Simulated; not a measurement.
# Al2BrS4, a composed functional: a self-consistent calculation at fixed positions

Program: an electronic-structure code (development build), plane waves with its own PAW datasets. The cell is a known structure type with other elements put in, at an estimated volume. It was generated, and needn't be a real material.

## Input

Lengths are in Å, energies in eV and positions fractional. Keys for the starting density, mixing and convergence are left out.

```yaml
crystal:
  lattice:
    - [0.0, 5.548405, 0.0]
    - [5.548405, 0.0, 0.0]
    - [2.774202, 2.774202, -5.186464]
  atoms:
    - { symbol: Al, position: [0.5, 0.5, 0.0] }
    - { symbol: Br, position: [0.0, 0.0, 0.0] }
    - { symbol: Al, position: [0.75, 0.25, 0.5] }
    - { symbol: S, position: [0.397, 0.417, 0.726] }
    - { symbol: S, position: [0.583, 0.123, 0.274] }
    - { symbol: S, position: [0.877, 0.857, 0.726] }
    - { symbol: S, position: [0.143, 0.603, 0.274] }
kpoints:
  mp_grid: { grid: [4, 4, 4], shift: [0.0, 0.0, 0.0] }
magnetization:
  spin_polarized: false
scf:
  occupations: { method: fermi_dirac }
  lower_state_search: "off"
hamiltonian:
  pseudopotentials: { kind: paw }
  xc: { exchange: r2scan, correlation: pbe }
basis:
  ecutwfc: 500
```

## Result

- Free energy: -7498.9474 eV per cell, -1071.2782 eV per atom (its zero depends on the PAW datasets)
- Energy extrapolated to zero smearing: -7498.8674 eV per cell
- Valence electrons: 37
- k-points at the start of the run: 14
- Spin: not polarised

Electrons near each atom are the smooth valence density's integral over a sphere (radii in Å: Al 1.40, Br 1.40, S 1.32). The spheres may overlap, only waves up to 11 Å⁻¹ are summed, and the values aren't ionic charges.

| Atom | Electrons |
|---|---|
| Al 1 | 2.33 |
| Br 2 | 6.05 |
| Al 3 | 2.11 |
| S 4 | 5.35 |
| S 5 | 5.35 |
| S 6 | 5.35 |
| S 7 | 5.35 |

Long-wave Fourier components of the smooth valence density, as its integral over the cell times exp(-iG·r), in electrons:

| h k l | d, Å | Re | Im |
|---|---|---|---|
| 0 0 1 | 5.186 | 2.29 | 0.00 |
| 0 1 0 | 4.893 | 1.94 | -0.56 |
| 0 1 1 | 4.893 | 1.94 | 0.56 |
| 1 0 0 | 4.893 | 1.94 | 0.56 |
| 1 0 1 | 4.893 | 1.94 | -0.56 |
| 1 1 1 | 3.923 | 4.25 | 0.00 |
| 1 -1 0 | 3.923 | 4.25 | 0.00 |
| 1 1 0 | 3.129 | 3.97 | 11.0 |
| 1 1 2 | 3.129 | 3.97 | -11.0 |
| 1 -1 1 | 3.129 | 3.97 | 11.0 |
| 1 -1 -1 | 3.129 | 3.97 | -11.0 |
| 0 1 2 | 2.934 | 3.41 | -0.59 |
| 0 1 -1 | 2.934 | 3.41 | 0.59 |
| 1 0 2 | 2.934 | 3.41 | 0.59 |

This state isn't known to be the ground state.
